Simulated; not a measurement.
# CH3Cl, a composed functional: a self-consistent calculation at fixed positions

Program: an electronic-structure code (development build), plane waves with its own PAW datasets. The system is an isolated atom, molecule or cluster in a periodic box.

## Input

Lengths are in Å, energies in eV and positions fractional. Keys for the starting density, mixing and convergence are left out.

```yaml
crystal:
  lattice:
    - [11.456291, 0.0, 0.0]
    - [0.0, 11.83385, 0.0]
    - [0.0, 0.0, 11.959172]
  atoms:
    - { symbol: C, position: [0.491884072, 0.514311404, 0.51948132] }
    - { symbol: H, position: [0.504303852, 0.413490429, 0.500538041] }
    - { symbol: H, position: [0.572882385, 0.532101973, 0.539806321] }
    - { symbol: Cl, position: [0.427117615, 0.586509571, 0.409157387] }
    - { symbol: H, position: [0.434430964, 0.512070206, 0.590842613] }
kpoints:
  mp_grid: { grid: [1, 1, 1], shift: [0, 0, 0] }
magnetization:
  spin_polarized: false
scf:
  occupations: { method: gaussian, width: 0.0263 }
hamiltonian:
  pseudopotentials: { kind: paw }
  xc:
    exchange: pbe
    correlation: pbe
    exx: { coeff: 0.164, omega: 0.133 }
basis:
  ecutwfc: 420
```

## Result

- Free energy: -1379.1803 eV per cell, -275.8361 eV per atom (its zero depends on the PAW datasets)
- Valence electrons: 14
- k-points at the start of the run: 1
- Spin: not polarised

Electrons near each atom are the smooth valence density's integral over a sphere (radii in Å: C 1.06, H 0.66, Cl 1.28). The spheres may overlap, only waves up to 11 Å⁻¹ are summed, and the values aren't ionic charges.

| Atom | Electrons |
|---|---|
| C 1 | 4.54 |
| H 2 | 0.74 |
| H 3 | 1.03 |
| Cl 4 | 6.39 |
| H 5 | 0.89 |

Long-wave Fourier components of the smooth valence density, as its integral over the cell times exp(-iG·r), in electrons:

| h k l | d, Å | Re | Im |
|---|---|---|---|
| 0 0 1 | 11.959 | -12.2 | -2.50 |
| 0 1 0 | 11.834 | -12.3 | 3.64 |
| 1 0 0 | 11.456 | -12.5 | -3.14 |
| 0 1 1 | 8.412 | 12.4 | -1.07 |
| 0 1 -1 | 8.412 | 9.06 | -4.80 |
| 1 0 1 | 8.273 | 9.54 | 4.56 |
| 1 0 -1 | 8.273 | 12.4 | 0.47 |
| 1 1 0 | 8.231 | 12.5 | -0.50 |
| 1 -1 0 | 8.231 | 9.60 | 5.69 |
| 1 1 1 | 6.780 | -11.2 | -1.84 |
| 1 1 -1 | 6.780 | -10.6 | 2.68 |
| 1 -1 1 | 6.780 | -5.95 | -5.33 |
| 1 -1 -1 | 6.780 | -11.1 | -3.79 |
| 0 0 2 | 5.980 | 7.82 | 3.37 |

This state isn't known to be the ground state.
